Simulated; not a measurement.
# Ho2O2Br2, PBE: a self-consistent calculation at fixed positions

Program: an electronic-structure code (development build), plane waves with its own PAW datasets. The cell is a known structure type with other elements put in, at an estimated volume. It was generated, and needn't be a real material.

## Input

Lengths are in Å, energies in eV and positions fractional. Keys for the starting density, mixing and convergence are left out.

```yaml
crystal:
  lattice:
    - [3.876879, 0.0, 0.0]
    - [0.0, 3.876879, 0.0]
    - [0.0, 0.0, 7.353234]
  atoms:
    - { symbol: Ho, position: [0.0, 0.5, 0.16] }
    - { symbol: Ho, position: [0.5, 0.0, 0.84] }
    - { symbol: O, position: [0.0, 0.0, 0.0] }
    - { symbol: O, position: [0.5, 0.5, 0.0] }
    - { symbol: Br, position: [0.0, 0.5, 0.64] }
    - { symbol: Br, position: [0.5, 0.0, 0.36] }
kpoints:
  mp_grid: { grid: [5, 5, 3], shift: [0.5, 0.5, 0.5] }
magnetization:
  spin_polarized: false
scf:
  occupations: { method: cold, width: 0.0715 }
  lower_state_search: "off"
hamiltonian:
  pseudopotentials: { kind: paw }
  xc: pbe
basis:
  ecutwfc: 420
```

## Result

- Free energy: -29344.4691 eV per cell, -4890.7449 eV per atom (its zero depends on the PAW datasets)
- Energy extrapolated to zero smearing: -29344.4824 eV per cell
- Valence electrons: 68
- k-points at the start of the run: 12
- Spin: not polarised

Electrons near each atom are the smooth valence density's integral over a sphere (radii in Å: Ho 1.40, O 0.95, Br 1.40). The spheres may overlap, only waves up to 11 Å⁻¹ are summed, and the values aren't ionic charges.

| Atom | Electrons |
|---|---|
| Ho 1 | 18.99 |
| Ho 2 | 18.99 |
| O 3 | 5.68 |
| O 4 | 5.68 |
| Br 5 | 6.13 |
| Br 6 | 6.13 |

Long-wave Fourier components of the smooth valence density, as its integral over the cell times exp(-iG·r), in electrons:

| h k l | d, Å | Re | Im |
|---|---|---|---|
| 0 0 1 | 7.353 | 24.3 | 0.00 |
| 0 0 2 | 3.677 | -4.36 | 0.00 |
| 0 1 1 | 3.429 | 0.00 | 19.3 |
| 0 1 -1 | 3.429 | 0.00 | -19.3 |
| 1 0 1 | 3.429 | 0.00 | -19.3 |
| 1 0 -1 | 3.429 | 0.00 | 19.3 |
| 1 1 0 | 2.741 | -21.6 | 0.00 |
| 1 -1 0 | 2.741 | -21.6 | 0.00 |
| 0 1 2 | 2.668 | 0.00 | 26.9 |
| 0 1 -2 | 2.668 | 0.00 | -26.9 |
| 1 0 2 | 2.668 | 0.00 | -26.9 |
| 1 0 -2 | 2.668 | 0.00 | 26.9 |
| 1 1 1 | 2.569 | -2.28 | 0.00 |
| 1 1 -1 | 2.569 | -2.28 | 0.00 |

This state isn't known to be the ground state.
